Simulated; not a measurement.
# Ag4Ta2S8Ba2, a composed functional: a self-consistent calculation at fixed positions

Program: an electronic-structure code (development build), plane waves with its own PAW datasets. The cell is a known structure type with other elements put in, at an estimated volume. It was generated, and needn't be a real material.

## Input

Lengths are in Å, energies in eV and positions fractional. Keys for the starting density, mixing and convergence are left out.

```yaml
crystal:
  lattice:
    - [-7.452244, 0.0, 0.0]
    - [0.0, 0.0, 5.4676]
    - [0.0, 9.06639, 2.7338]
  atoms:
    - { symbol: Ag, position: [0.75, 0.80683, 0.21514] }
    - { symbol: Ag, position: [0.25, 0.02197, 0.78486] }
    - { symbol: Ta, position: [0.75, 0.29605, 0.22026] }
    - { symbol: Ta, position: [0.25, 0.51631, 0.77974] }
    - { symbol: S, position: [0.75, 0.43802, 0.42476] }
    - { symbol: S, position: [0.25, 0.86278, 0.57524] }
    - { symbol: Ba, position: [0.75, 0.83527, 0.63326] }
    - { symbol: Ba, position: [0.25, 0.46853, 0.36674] }
    - { symbol: S, position: [0.75, 0.64392, 0.0073] }
    - { symbol: S, position: [0.25, 0.65122, 0.9927] }
    - { symbol: Ag, position: [0.0, 0.3881, 0.0] }
    - { symbol: Ag, position: [0.5, 0.3881, 0.0] }
    - { symbol: S, position: [0.00584, 0.04716, 0.21884] }
    - { symbol: S, position: [0.99416, 0.266, 0.78116] }
    - { symbol: S, position: [0.49416, 0.04716, 0.21884] }
    - { symbol: S, position: [0.50584, 0.266, 0.78116] }
kpoints:
  mp_grid: { grid: [3, 4, 2], shift: [0.5, 0.0, 0.5] }
magnetization:
  spin_polarized: false
scf:
  occupations: { method: cold, width: 0.1185 }
  lower_state_search: "off"
hamiltonian:
  pseudopotentials: { kind: paw }
  xc: { exchange: r2scan, correlation: pbesol }
basis:
  ecutwfc: 500
```

## Result

- Free energy: -69593.1029 eV per cell, -4349.5689 eV per atom (its zero depends on the PAW datasets)
- Energy extrapolated to zero smearing: -69593.0887 eV per cell
- Valence electrons: 170
- k-points at the start of the run: 8
- Spin: not polarised

Electrons near each atom are the smooth valence density's integral over a sphere (radii in Å: Ag 1.40, Ta 1.40, S 1.32, Ba 1.40). The spheres may overlap, only waves up to 11 Å⁻¹ are summed, and the values aren't ionic charges.

| Atom | Electrons |
|---|---|
| Ag 1 | 18.58 |
| Ag 2 | 18.58 |
| Ta 3 | 11.66 |
| Ta 4 | 11.66 |
| S 5 | 5.55 |
| S 6 | 5.55 |
| Ba 7 | 7.28 |
| Ba 8 | 7.28 |
| S 9 | 5.72 |
| S 10 | 5.72 |
| Ag 11 | 18.60 |
| Ag 12 | 18.60 |
| S 13 | 5.62 |
| S 14 | 5.62 |
| S 15 | 5.62 |
| S 16 | 5.62 |

Long-wave Fourier components of the smooth valence density, as its integral over the cell times exp(-iG·r), in electrons:

| h k l | d, Å | Re | Im |
|---|---|---|---|
| 0 0 1 | 9.066 | 42.4 | 0.00 |
| 1 0 1 | 5.757 | 47.2 | 0.00 |
| 1 0 -1 | 5.757 | -47.2 | 0.00 |
| 0 1 0 | 5.235 | -17.8 | -15.2 |
| 0 1 1 | 5.235 | -17.8 | -15.2 |
| 0 0 2 | 4.533 | -17.8 | 0.00 |
| 1 1 0 | 4.284 | -7.63 | -2.27 |
| 1 1 1 | 4.284 | 7.63 | 2.27 |
| 1 -1 0 | 4.284 | 7.63 | -2.27 |
| 1 -1 -1 | 4.284 | -7.63 | 2.27 |
| 0 1 2 | 4.055 | -27.2 | -21.1 |
| 0 1 -1 | 4.055 | -27.2 | -21.1 |
| 1 0 2 | 3.873 | 22.7 | 0.00 |
| 1 0 -2 | 3.873 | -22.7 | 0.00 |

This state isn't known to be the ground state.
